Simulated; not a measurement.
# SbNCa3, r2SCAN: a self-consistent calculation at fixed positions

Program: an electronic-structure code (development build), plane waves with its own PAW datasets. The cell matches entry 1527234 of the Crystallography Open Database, at 0.976 times its volume per atom.

## Input

Lengths are in Å, energies in eV and positions fractional. Keys for the starting density, mixing and convergence are left out.

```yaml
crystal:
  lattice:
    - [4.815536, 0.0, 0.0]
    - [0.0, 4.815536, 0.0]
    - [0.0, 0.0, 4.815536]
  atoms:
    - { symbol: Sb, position: [0.5, 0.5, 0.5] }
    - { symbol: "N", position: [0.0, 0.0, 0.0] }
    - { symbol: Ca, position: [0.0, 0.5, 0.5] }
    - { symbol: Ca, position: [0.5, 0.0, 0.5] }
    - { symbol: Ca, position: [0.5, 0.5, 0.0] }
kpoints:
  mp_grid: { grid: [4, 4, 4], shift: [0.0, 0.0, 0.0] }
magnetization:
  spin_polarized: false
scf:
  occupations: { method: gaussian, width: 0.0167 }
  lower_state_search: "off"
hamiltonian:
  pseudopotentials: { kind: paw }
  xc: r2scan
basis:
  ecutwfc: 500
```

## Result

- Free energy: -12340.1064 eV per cell, -2468.0213 eV per atom (its zero depends on the PAW datasets)
- Energy extrapolated to zero smearing: -12340.1062 eV per cell
- Valence electrons: 50
- k-points at the start of the run: 10
- Spin: not polarised

Electrons near each atom are the smooth valence density's integral over a sphere (radii in Å: Sb 1.40, N 1.02, Ca 1.40). The spheres may overlap, only waves up to 11 Å⁻¹ are summed, and the values aren't ionic charges.

| Atom | Electrons |
|---|---|
| Sb 1 | 14.34 |
| N 2 | 4.31 |
| Ca 3 | 8.94 |
| Ca 4 | 8.94 |
| Ca 5 | 8.94 |

Long-wave Fourier components of the smooth valence density, as its integral over the cell times exp(-iG·r), in electrons:

| h k l | d, Å | Re | Im |
|---|---|---|---|
| 0 0 1 | 4.816 | -15.2 | 0.00 |
| 0 1 0 | 4.816 | -15.2 | 0.00 |
| 1 0 0 | 4.816 | -15.2 | 0.00 |
| 0 1 1 | 3.405 | 7.76 | 0.00 |
| 0 1 -1 | 3.405 | 7.76 | 0.00 |
| 1 0 1 | 3.405 | 7.76 | 0.00 |
| 1 0 -1 | 3.405 | 7.76 | 0.00 |
| 1 1 0 | 3.405 | 7.76 | 0.00 |
| 1 -1 0 | 3.405 | 7.76 | 0.00 |
| 1 1 1 | 2.780 | 10.6 | 0.00 |
| 1 1 -1 | 2.780 | 10.6 | 0.00 |
| 1 -1 1 | 2.780 | 10.6 | 0.00 |
| 1 -1 -1 | 2.780 | 10.6 | 0.00 |
| 0 0 2 | 2.408 | 23.4 | 0.00 |

This state isn't known to be the ground state.
